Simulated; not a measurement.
# NAl, r2SCAN: a self-consistent calculation at fixed positions

Program: an electronic-structure code (development build), plane waves with its own PAW datasets. The system is an isolated atom, molecule or cluster in a periodic box.

## Input

Lengths are in Å, energies in eV and positions fractional. Keys for the starting density, mixing and convergence are left out.

```yaml
crystal:
  lattice:
    - [9.327359, 0.0, 0.0]
    - [0.0, 9.930083, 0.0]
    - [0.0, 0.0, 9.159778]
  atoms:
    - { symbol: "N", position: [0.461675665, 0.440000393, 0.549393941], spin: -1.0 }
    - { symbol: Al, position: [0.538324335, 0.559999607, 0.450606059], spin: 1.0 }
kpoints:
  mp_grid: { grid: [1, 1, 1], shift: [0.0, 0.0, 0.0] }
magnetization:
  spin_polarized: true
scf:
  occupations: { method: fermi_dirac }
hamiltonian:
  pseudopotentials: { kind: paw }
  xc: r2scan
basis:
  ecutwfc: 500
```

## Result

- Free energy: -919.3984 eV per cell, -459.6992 eV per atom (its zero depends on the PAW datasets)
- Energy extrapolated to zero smearing: -919.3977 eV per cell
- Valence electrons: 8
- k-points at the start of the run: 1
- Spin: collinear
- Total spin moment of the cell: about -2.0 μB

Electrons near each atom are the smooth valence density's integral over a sphere (radii in Å: N 1.02, Al 1.40). The spheres may overlap, only waves up to 11 Å⁻¹ are summed, and the values aren't ionic charges. The spin moments are the program's own, from other spheres that don't overlap.

| Atom | Electrons | Spin moment, μB |
|---|---|---|
| N 1 | 4.54 | -0.91 |
| Al 2 | 2.49 | -0.03 |

Long-wave Fourier components of the smooth valence density, as its integral over the cell times exp(-iG·r), in electrons:

| h k l | d, Å | Re | Im |
|---|---|---|---|
| 0 1 0 | 9.930 | -6.87 | -1.05 |
| 1 0 0 | 9.327 | -7.10 | -0.68 |
| 0 0 1 | 9.160 | -6.91 | 0.87 |
| 1 1 0 | 6.798 | 5.44 | 1.73 |
| 1 -1 0 | 6.798 | 6.80 | -0.40 |
| 0 1 1 | 6.733 | 6.78 | 0.19 |
| 0 1 -1 | 6.733 | 5.14 | 1.91 |
| 1 0 1 | 6.535 | 6.60 | -0.20 |
| 1 0 -1 | 6.535 | 5.71 | 1.57 |
| 1 1 1 | 5.459 | -5.84 | -0.88 |
| 1 1 -1 | 5.459 | -3.66 | -2.52 |
| 1 -1 1 | 5.459 | -5.57 | 1.28 |
| 1 -1 -1 | 5.459 | -6.28 | -0.52 |
| 0 2 0 | 4.965 | 4.34 | 2.11 |

This state isn't known to be the ground state.
